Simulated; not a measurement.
# BaAlGeH, a composed functional: a self-consistent calculation at fixed positions

Program: an electronic-structure code (development build), plane waves with its own PAW datasets. The cell matches entry 4302558 of the Crystallography Open Database, at 1.037 times its volume per atom.

## Input

Lengths are in Å, energies in eV and positions fractional. Keys for the starting density, mixing and convergence are left out.

```yaml
crystal:
  lattice:
    - [2.198798, 3.808428, 0.0]
    - [-2.198798, 3.808428, 0.0]
    - [0.0, 0.0, 5.279395]
  atoms:
    - { symbol: Ba, position: [0.0, 0.0, 0.0] }
    - { symbol: Al, position: [0.66667, 0.66666, 0.5395] }
    - { symbol: Ge, position: [0.33333, 0.33334, 0.4551] }
    - { symbol: H, position: [0.66667, 0.66666, 0.8703] }
kpoints:
  mp_grid: { grid: [5, 5, 4], shift: [0.0, 0.0, 0.0] }
magnetization:
  spin_polarized: false
scf:
  occupations: { method: fermi_dirac }
  lower_state_search: "off"
hamiltonian:
  pseudopotentials: { kind: paw }
  xc:
    exchange: { pbe: { weight: 1.0, kappa: 0.941, mu: 0.179 } }
    correlation: lyp
basis:
  ecutwfc: 420
```

## Result

- Free energy: -10733.2279 eV per cell, -2683.3070 eV per atom (its zero depends on the PAW datasets)
- Energy extrapolated to zero smearing: -10733.2272 eV per cell
- Valence electrons: 28
- k-points at the start of the run: 17
- Spin: not polarised

Electrons near each atom are the smooth valence density's integral over a sphere (radii in Å: Ba 1.40, Al 1.40, Ge 1.40, H 0.66). The spheres may overlap, only waves up to 11 Å⁻¹ are summed, and the values aren't ionic charges.

| Atom | Electrons |
|---|---|
| Ba 1 | 7.38 |
| Al 2 | 2.16 |
| Ge 3 | 13.03 |
| H 4 | 0.70 |

Long-wave Fourier components of the smooth valence density, as its integral over the cell times exp(-iG·r), in electrons:

| h k l | d, Å | Re | Im |
|---|---|---|---|
| 0 0 1 | 5.279 | -6.15 | -2.31 |
| 1 0 0 | 3.808 | -1.60 | -7.92 |
| 0 1 0 | 3.808 | -1.60 | -7.92 |
| 1 1 0 | 3.808 | -1.60 | 7.92 |
| 1 0 1 | 3.089 | 5.34 | 9.24 |
| 1 0 -1 | 3.089 | 11.4 | 7.20 |
| 0 1 1 | 3.089 | 5.34 | 9.24 |
| 0 1 -1 | 3.089 | 11.4 | 7.20 |
| 1 1 1 | 3.089 | 11.4 | -7.20 |
| 1 1 -1 | 3.089 | 5.34 | -9.24 |
| 0 0 2 | 2.640 | 10.3 | 5.36 |
| 2 1 0 | 2.199 | 9.80 | 0.00 |
| 1 -1 0 | 2.199 | 9.80 | 0.00 |
| 1 2 0 | 2.199 | 9.80 | 0.00 |

This state isn't known to be the ground state.
